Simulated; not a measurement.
# AgF11PdZr2O, r2SCAN: a self-consistent calculation at fixed positions

Program: an electronic-structure code (development build), plane waves with its own PAW datasets. The cell is a crystal's, with a point defect. It was generated, and needn't be a real material.

## Input

Lengths are in Å, energies in eV and positions fractional. Keys for the starting density, mixing and convergence are left out.

```yaml
crystal:
  lattice:
    - [4.743494, 3.501821, 0.015315]
    - [4.757304, -3.520294, 0.051315]
    - [3.390828, 0.029498, -7.178698]
  atoms:
    - { symbol: Ag, position: [0.029739, 0.01831, 0.016656] }
    - { symbol: F, position: [0.211428, 0.824159, 0.666849] }
    - { symbol: F, position: [0.20106, 0.741543, 0.317832] }
    - { symbol: F, position: [0.781885, 0.204563, 0.273972] }
    - { symbol: F, position: [0.76444, 0.231833, 0.694644] }
    - { symbol: Pd, position: [0.99565, 0.02439, 0.488041] }
    - { symbol: F, position: [0.274227, 0.260708, 0.886552] }
    - { symbol: F, position: [0.720495, 0.724959, 0.114958] }
    - { symbol: F, position: [0.338703, 0.682501, 0.003652] }
    - { symbol: F, position: [0.673047, 0.304132, 0.996019] }
    - { symbol: Zr, position: [0.497813, 0.493999, 0.752427] }
    - { symbol: Zr, position: [0.481906, 0.467953, 0.263589] }
    - { symbol: F, position: [0.253264, 0.22261, 0.37271] }
    - { symbol: F, position: [0.743686, 0.736508, 0.695805] }
    - { symbol: F, position: [0.480999, 0.514099, 0.51182] }
    - { symbol: O, position: [0.895414, 0.623156, 0.356467] }
kpoints:
  mp_grid: { grid: [4, 4, 3], shift: [0.5, 0.5, 0.0] }
magnetization:
  spin_polarized: false
scf:
  occupations: { method: fermi_dirac, width: 0.0344 }
  lower_state_search: "off"
hamiltonian:
  pseudopotentials: { kind: paw }
  xc: r2scan
total_charge: 1
basis:
  ecutwfc: 500
```

## Result

- Free energy: -32463.6712 eV per cell, -2028.9794 eV per atom (its zero depends on the PAW datasets)
- Energy extrapolated to zero smearing: -32463.6376 eV per cell
- Valence electrons: 143
- k-points at the start of the run: 24
- Spin: not polarised

Electrons near each atom are the smooth valence density's integral over a sphere (radii in Å: Ag 1.40, F 0.96, Pd 1.40, Zr 1.40, O 0.95). The spheres may overlap, only waves up to 11 Å⁻¹ are summed, and the values aren't ionic charges.

| Atom | Electrons |
|---|---|
| Ag 1 | 17.69 |
| F 2 | 6.68 |
| F 3 | 6.71 |
| F 4 | 6.74 |
| F 5 | 6.77 |
| Pd 6 | 16.81 |
| F 7 | 6.76 |
| F 8 | 6.62 |
| F 9 | 6.70 |
| F 10 | 6.70 |
| Zr 11 | 10.27 |
| Zr 12 | 10.04 |
| F 13 | 6.75 |
| F 14 | 6.65 |
| F 15 | 6.84 |
| O 16 | 5.13 |

Long-wave Fourier components of the smooth valence density, as its integral over the cell times exp(-iG·r), in electrons:

| h k l | d, Å | Re | Im |
|---|---|---|---|
| 0 0 1 | 7.202 | -2.47 | -5.95 |
| 0 1 0 | 5.465 | 2.73 | -2.44 |
| 1 0 0 | 5.423 | 7.76 | -0.46 |
| 1 0 1 | 5.043 | -5.83 | -7.32 |
| 0 1 1 | 5.025 | 2.17 | -2.41 |
| 1 1 1 | 4.662 | 1.41 | -2.95 |
| 1 1 0 | 4.309 | 56.9 | -3.64 |
| 0 1 -1 | 3.895 | 1.93 | -2.94 |
| 1 0 -1 | 3.857 | -3.31 | 7.77 |
| 1 1 2 | 3.610 | 10.6 | -19.1 |
| 0 0 2 | 3.601 | 9.29 | 3.50 |
| 1 -1 0 | 3.511 | 39.5 | -5.40 |
| 1 0 2 | 3.467 | 41.2 | -7.85 |
| 0 1 2 | 3.445 | 42.6 | -8.54 |

This state isn't known to be the ground state.
